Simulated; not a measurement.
# N4Be4Ca2, r2SCAN: a self-consistent calculation at fixed positions

Program: an electronic-structure code (development build), plane waves with its own PAW datasets. The cell matches entry 1535033 of the Crystallography Open Database, at 1.049 times its volume per atom.

## Input

Lengths are in Å, energies in eV and positions fractional. Keys for the starting density, mixing and convergence are left out.

```yaml
crystal:
  lattice:
    - [-2.825046, 2.825046, 3.494645]
    - [2.825046, -2.825046, 3.494645]
    - [2.825046, 2.825046, -3.494645]
  atoms:
    - { symbol: "N", position: [0.3312, 0.8312, 0.1624] }
    - { symbol: "N", position: [0.8312, 0.6688, 0.5] }
    - { symbol: "N", position: [0.6688, 0.1688, 0.8376] }
    - { symbol: "N", position: [0.1688, 0.3312, 0.5] }
    - { symbol: Be, position: [0.8794, 0.3794, 0.2588] }
    - { symbol: Be, position: [0.3794, 0.1206, 0.5] }
    - { symbol: Be, position: [0.1206, 0.6206, 0.7412] }
    - { symbol: Be, position: [0.6206, 0.8794, 0.5] }
    - { symbol: Ca, position: [0.25, 0.25, 0.0] }
    - { symbol: Ca, position: [0.75, 0.75, 0.0] }
kpoints:
  mp_grid: { grid: [4, 4, 5], shift: [0.5, 0.5, 0.5] }
magnetization:
  spin_polarized: false
scf:
  occupations: { method: fermi_dirac }
  lower_state_search: "off"
hamiltonian:
  pseudopotentials: { kind: paw }
  xc: r2scan
basis:
  ecutwfc: 500
```

## Result

- Free energy: -5568.3906 eV per cell, -556.8391 eV per atom (its zero depends on the PAW datasets)
- Energy extrapolated to zero smearing: -5568.3906 eV per cell
- Valence electrons: 48
- k-points at the start of the run: 26
- Spin: not polarised

Electrons near each atom are the smooth valence density's integral over a sphere (radii in Å: N 1.02, Be 1.31, Ca 1.40). The spheres may overlap, only waves up to 11 Å⁻¹ are summed, and the values aren't ionic charges.

| Atom | Electrons |
|---|---|
| N 1 | 5.06 |
| N 2 | 5.06 |
| N 3 | 5.06 |
| N 4 | 5.06 |
| Be 5 | 3.69 |
| Be 6 | 3.69 |
| Be 7 | 3.69 |
| Be 8 | 3.69 |
| Ca 9 | 8.46 |
| Ca 10 | 8.46 |

Long-wave Fourier components of the smooth valence density, as its integral over the cell times exp(-iG·r), in electrons:

| h k l | d, Å | Re | Im |
|---|---|---|---|
| 1 -1 0 | 3.995 | 7.74 | 0.00 |
| 0 0 1 | 3.995 | 7.74 | 0.00 |
| 1 1 -1 | 3.495 | 6.49 | 0.00 |
| 1 -1 -1 | 2.825 | 3.69 | 0.00 |
| 1 -1 1 | 2.825 | 3.69 | 0.00 |
| 0 2 -1 | 2.630 | -13.8 | 0.00 |
| 1 1 0 | 2.630 | -13.8 | 0.00 |
| 1 1 -2 | 2.630 | -13.8 | 0.00 |
| 2 0 -1 | 2.630 | -13.8 | 0.00 |
| 0 1 1 | 2.376 | 7.64 | 0.00 |
| 1 0 1 | 2.376 | -7.64 | 0.00 |
| 1 0 -2 | 2.376 | 7.64 | 0.00 |
| 1 -2 0 | 2.376 | -7.64 | 0.00 |
| 1 -2 1 | 2.376 | 7.64 | 0.00 |

This state isn't known to be the ground state.
